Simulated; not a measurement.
# MgN2Cr2, a composed functional: a self-consistent calculation at fixed positions

Program: an electronic-structure code (development build), plane waves with its own PAW datasets. The cell is a known structure type with other elements put in, at an estimated volume. It was generated, and needn't be a real material.

## Input

Lengths are in Å, energies in eV and positions fractional. Keys for the starting density, mixing and convergence are left out.

```yaml
crystal:
  lattice:
    - [1.569465, 2.718388, 0.0]
    - [-1.569465, 2.718388, 0.0]
    - [0.0, 0.0, 5.404147]
  atoms:
    - { symbol: Mg, position: [0.0, 0.0, 0.0] }
    - { symbol: "N", position: [0.33333, 0.33334, 0.2759] }
    - { symbol: "N", position: [0.66667, 0.66666, 0.7241] }
    - { symbol: Cr, position: [0.33333, 0.33334, 0.622], spin: 3.0 }
    - { symbol: Cr, position: [0.66667, 0.66666, 0.378], spin: 3.0 }
kpoints:
  mp_grid: { grid: [7, 7, 4], shift: [0, 0, 0] }
magnetization:
  spin_polarized: true
scf:
  occupations: { method: gaussian, width: 0.0138 }
hamiltonian:
  pseudopotentials: { kind: paw }
  xc:
    exchange: pbe
    correlation: pbe
    exx: { coeff: 0.181, omega: 0.104 }
basis:
  ecutwfc: 420
```

## Result

- Free energy: -9445.0346 eV per cell, -1889.0069 eV per atom (its zero depends on the PAW datasets)
- Energy extrapolated to zero smearing: -9445.0346 eV per cell
- Valence electrons: 48
- k-points at the start of the run: 28
- Spin: collinear
- Total spin moment of the cell: about 1.7 μB

Electrons near each atom are the smooth valence density's integral over a sphere (radii in Å: Mg 1.40, N 1.02, Cr 1.40). The spheres may overlap, only waves up to 11 Å⁻¹ are summed, and the values aren't ionic charges. The spin moments are the program's own, from other spheres that don't overlap.

| Atom | Electrons | Spin moment, μB |
|---|---|---|
| Mg 1 | 9.35 | 0.01 |
| N 2 | 5.23 | -0.05 |
| N 3 | 5.23 | -0.05 |
| Cr 4 | 15.39 | 0.69 |
| Cr 5 | 15.39 | 0.69 |

Long-wave Fourier components of the smooth valence density, as its integral over the cell times exp(-iG·r), in electrons:

| h k l | d, Å | Re | Im |
|---|---|---|---|
| 0 0 1 | 5.404 | -10.3 | 0.00 |
| 0 1 0 | 2.718 | -5.21 | 0.00 |
| 1 1 0 | 2.718 | -5.21 | 0.00 |
| 1 0 0 | 2.718 | -5.21 | 0.00 |
| 0 0 2 | 2.702 | 1.57 | 0.00 |
| 0 1 1 | 2.429 | 17.6 | 0.00 |
| 0 1 -1 | 2.429 | 7.73 | 0.00 |
| 1 1 1 | 2.429 | 7.73 | 0.00 |
| 1 1 -1 | 2.429 | 17.6 | 0.00 |
| 1 0 1 | 2.429 | 17.6 | 0.00 |
| 1 0 -1 | 2.429 | 7.73 | 0.00 |
| 0 1 2 | 1.916 | -2.65 | 0.00 |
| 0 1 -2 | 1.916 | 17.0 | 0.00 |
| 1 1 2 | 1.916 | 17.0 | 0.00 |

This state isn't known to be the ground state.
